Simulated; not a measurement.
# Ga2Mo6, r2SCAN: a self-consistent calculation at fixed positions

Program: an electronic-structure code (development build), plane waves with its own PAW datasets. The cell matches entry 4003974 of the Crystallography Open Database, at 0.986 times its volume per atom.

## Input

Lengths are in Å, energies in eV and positions fractional. Keys for the starting density, mixing and convergence are left out.

```yaml
crystal:
  lattice:
    - [4.91510755, 0.0, 0.0]
    - [0.0, 4.91510755, 0.0]
    - [0.0, 0.0, 4.91510755]
  atoms:
    - { symbol: Ga, position: [0.0, 0.0, 0.0] }
    - { symbol: Ga, position: [0.5, 0.5, 0.5] }
    - { symbol: Mo, position: [0.25, 0.0, 0.5] }
    - { symbol: Mo, position: [0.5, 0.75, 0.0] }
    - { symbol: Mo, position: [0.75, 0.0, 0.5] }
    - { symbol: Mo, position: [0.5, 0.25, 0.0] }
    - { symbol: Mo, position: [0.0, 0.5, 0.75] }
    - { symbol: Mo, position: [0.0, 0.5, 0.25] }
kpoints:
  mp_grid: { grid: [4, 4, 4], shift: [0.5, 0.5, 0.5] }
magnetization:
  spin_polarized: false
scf:
  occupations: { method: fermi_dirac, width: 0.0126 }
  lower_state_search: "off"
hamiltonian:
  pseudopotentials: { kind: paw }
  xc: r2scan
basis:
  ecutwfc: 500
```

## Result

- Free energy: -37387.8114 eV per cell, -4673.4764 eV per atom (its zero depends on the PAW datasets)
- Energy extrapolated to zero smearing: -37387.8114 eV per cell
- Valence electrons: 110
- k-points at the start of the run: 4
- Spin: not polarised

Electrons near each atom are the smooth valence density's integral over a sphere (radii in Å: Ga 1.40, Mo 1.40). The spheres may overlap, only waves up to 11 Å⁻¹ are summed, and the values aren't ionic charges.

| Atom | Electrons |
|---|---|
| Ga 1 | 12.70 |
| Ga 2 | 12.70 |
| Mo 3 | 12.91 |
| Mo 4 | 12.91 |
| Mo 5 | 12.91 |
| Mo 6 | 12.91 |
| Mo 7 | 12.91 |
| Mo 8 | 12.91 |

Long-wave Fourier components of the smooth valence density, as its integral over the cell times exp(-iG·r), in electrons:

| h k l | d, Å | Re | Im |
|---|---|---|---|
| 0 1 1 | 3.475 | 1.89 | 0.00 |
| 0 1 -1 | 3.475 | 1.89 | 0.00 |
| 1 0 1 | 3.475 | 1.89 | 0.00 |
| 1 0 -1 | 3.475 | 1.89 | 0.00 |
| 1 1 0 | 3.475 | 1.89 | 0.00 |
| 1 -1 0 | 3.475 | 1.89 | 0.00 |
| 0 0 2 | 2.458 | 28.2 | 0.00 |
| 0 2 0 | 2.458 | 28.2 | 0.00 |
| 2 0 0 | 2.458 | 28.2 | 0.00 |
| 0 1 2 | 2.198 | 20.2 | 0.00 |
| 0 1 -2 | 2.198 | 20.2 | 0.00 |
| 0 2 1 | 2.198 | -20.2 | 0.00 |
| 0 2 -1 | 2.198 | -20.2 | 0.00 |
| 1 0 2 | 2.198 | -20.2 | 0.00 |

This state isn't known to be the ground state.
